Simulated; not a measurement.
# FeAlF4, PBE: a self-consistent calculation at fixed positions

Program: an electronic-structure code (development build), plane waves with its own PAW datasets. The cell is a crystal's, with a point defect. It was generated, and needn't be a real material.

## Input

Lengths are in Å, energies in eV and positions fractional. Keys for the starting density, mixing and convergence are left out.

```yaml
crystal:
  lattice:
    - [0.004593, 0.021052, 3.490941]
    - [3.734751, -3.103042, 1.731912]
    - [3.70594, 3.074037, -1.722321]
  atoms:
    - { symbol: Fe, position: [0.002417, 0.001819, 0.991962] }
    - { symbol: Al, position: [0.989794, 0.493067, 0.485294] }
    - { symbol: F, position: [0.023398, 0.266966, 0.263493] }
    - { symbol: F, position: [0.511042, 0.50391, 0.515479] }
    - { symbol: F, position: [0.663677, 0.797479, 0.194197] }
    - { symbol: F, position: [0.293048, 0.216809, 0.769209] }
kpoints:
  mp_grid: { grid: [6, 4, 4], shift: [0.0, 0.0, 0.5] }
magnetization:
  spin_polarized: false
scf:
  occupations: { method: gaussian, width: 0.0121 }
  lower_state_search: "off"
hamiltonian:
  pseudopotentials: { kind: paw }
  xc: pbe
basis:
  ecutwfc: 420
```

## Result

- Free energy: -8251.9152 eV per cell, -1375.3192 eV per atom (its zero depends on the PAW datasets)
- Energy extrapolated to zero smearing: -8251.9148 eV per cell
- Valence electrons: 47
- k-points at the start of the run: 48
- Spin: not polarised

Electrons near each atom are the smooth valence density's integral over a sphere (radii in Å: Fe 1.40, Al 1.40, F 0.96). The spheres may overlap, only waves up to 11 Å⁻¹ are summed, and the values aren't ionic charges.

| Atom | Electrons |
|---|---|
| Fe 1 | 15.28 |
| Al 2 | 5.04 |
| F 3 | 6.82 |
| F 4 | 6.85 |
| F 5 | 6.74 |
| F 6 | 6.77 |

Long-wave Fourier components of the smooth valence density, as its integral over the cell times exp(-iG·r), in electrons:

| h k l | d, Å | Re | Im |
|---|---|---|---|
| 0 1 0 | 4.780 | 8.50 | -6.62 |
| 0 0 1 | 4.744 | 8.41 | -4.87 |
| 0 1 1 | 3.720 | 25.2 | 1.97 |
| 1 1 0 | 3.163 | 4.43 | -7.42 |
| 1 0 -1 | 3.157 | 6.19 | 4.81 |
| 0 1 -1 | 3.099 | 13.4 | 1.13 |
| 1 0 0 | 3.057 | 7.62 | -1.18 |
| 1 1 -1 | 3.026 | 10.9 | -1.78 |
| 0 2 0 | 2.390 | 1.85 | 1.41 |
| 0 0 2 | 2.372 | 1.70 | -0.94 |
| 1 -1 -1 | 2.364 | -3.29 | -1.38 |
| 1 1 1 | 2.360 | -2.54 | 2.07 |
| 1 2 0 | 2.355 | -0.03 | 1.94 |
| 1 0 -2 | 2.341 | -0.08 | -1.85 |

This state isn't known to be the ground state.
